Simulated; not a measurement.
# RhAl2W, LDA: a self-consistent calculation at fixed positions

Program: an electronic-structure code (development build), plane waves with its own PAW datasets. The cell is a known structure type with other elements put in, then strained and with its atoms displaced. It was generated, and needn't be a real material.

## Input

Lengths are in Å, energies in eV and positions fractional. Keys for the starting density, mixing and convergence are left out.

```yaml
crystal:
  lattice:
    - [-0.043203, 3.041399, 3.17675]
    - [3.033609, 0.00941, 3.124137]
    - [3.077063, 3.03224, -0.034044]
  atoms:
    - { symbol: Rh, position: [0.536973, 0.491339, 0.53203], spin: 1, spin_axis: [-0.68828, -0.63779, 0.34568] }
    - { symbol: Al, position: [0.303241, 0.256062, 0.241818] }
    - { symbol: Al, position: [0.811885, 0.763612, 0.686025] }
    - { symbol: W, position: [0.955379, 0.904391, 0.062111], spin: 1, spin_axis: [-0.6985, -0.43108, -0.5712] }
kpoints:
  mp_grid: { grid: [5, 5, 5], shift: [0.0, 0.5, 0.0] }
magnetization:
  noncollinear: true
  spin_orbit: false
scf:
  occupations: { method: fermi_dirac, width: 0.0961 }
hamiltonian:
  pseudopotentials: { kind: paw }
  xc: lda
basis:
  ecutwfc: 420
```

## Result

- Free energy: -17433.1022 eV per cell, -4358.2755 eV per atom (its zero depends on the PAW datasets)
- Energy extrapolated to zero smearing: -17433.0496 eV per cell
- Valence electrons: 37
- k-points at the start of the run: 63
- Spin: spinor wavefunctions, with every site's spin moment under 0.01 μB

Electrons near each atom are the smooth valence density's integral over a sphere (radii in Å: Rh 1.40, Al 1.40, W 1.40). The spheres may overlap, only waves up to 11 Å⁻¹ are summed, and the values aren't ionic charges.

| Atom | Electrons |
|---|---|
| Rh 1 | 16.48 |
| Al 2 | 2.75 |
| Al 3 | 2.85 |
| W 4 | 12.89 |

Long-wave Fourier components of the smooth valence density, as its integral over the cell times exp(-iG·r), in electrons:

| h k l | d, Å | Re | Im |
|---|---|---|---|
| 1 0 0 | 3.608 | -3.32 | 5.35 |
| 0 0 1 | 3.594 | -4.14 | -1.08 |
| 1 1 1 | 3.543 | -3.30 | 8.67 |
| 0 1 0 | 3.529 | -4.86 | 4.36 |
| 1 1 0 | 3.167 | 14.8 | 4.89 |
| 0 1 1 | 3.076 | 17.1 | -0.23 |
| 1 0 1 | 3.032 | 16.1 | -5.24 |
| 1 0 -1 | 2.238 | 11.5 | 2.73 |
| 2 1 1 | 2.197 | 9.49 | -1.08 |
| 0 1 -1 | 2.183 | 9.66 | 5.71 |
| 1 2 1 | 2.176 | 9.09 | 1.68 |
| 1 1 2 | 2.160 | 10.5 | -3.62 |
| 1 -1 0 | 2.159 | 11.2 | -3.46 |
| 2 1 0 | 1.915 | -4.19 | 5.81 |

This state isn't known to be the ground state.
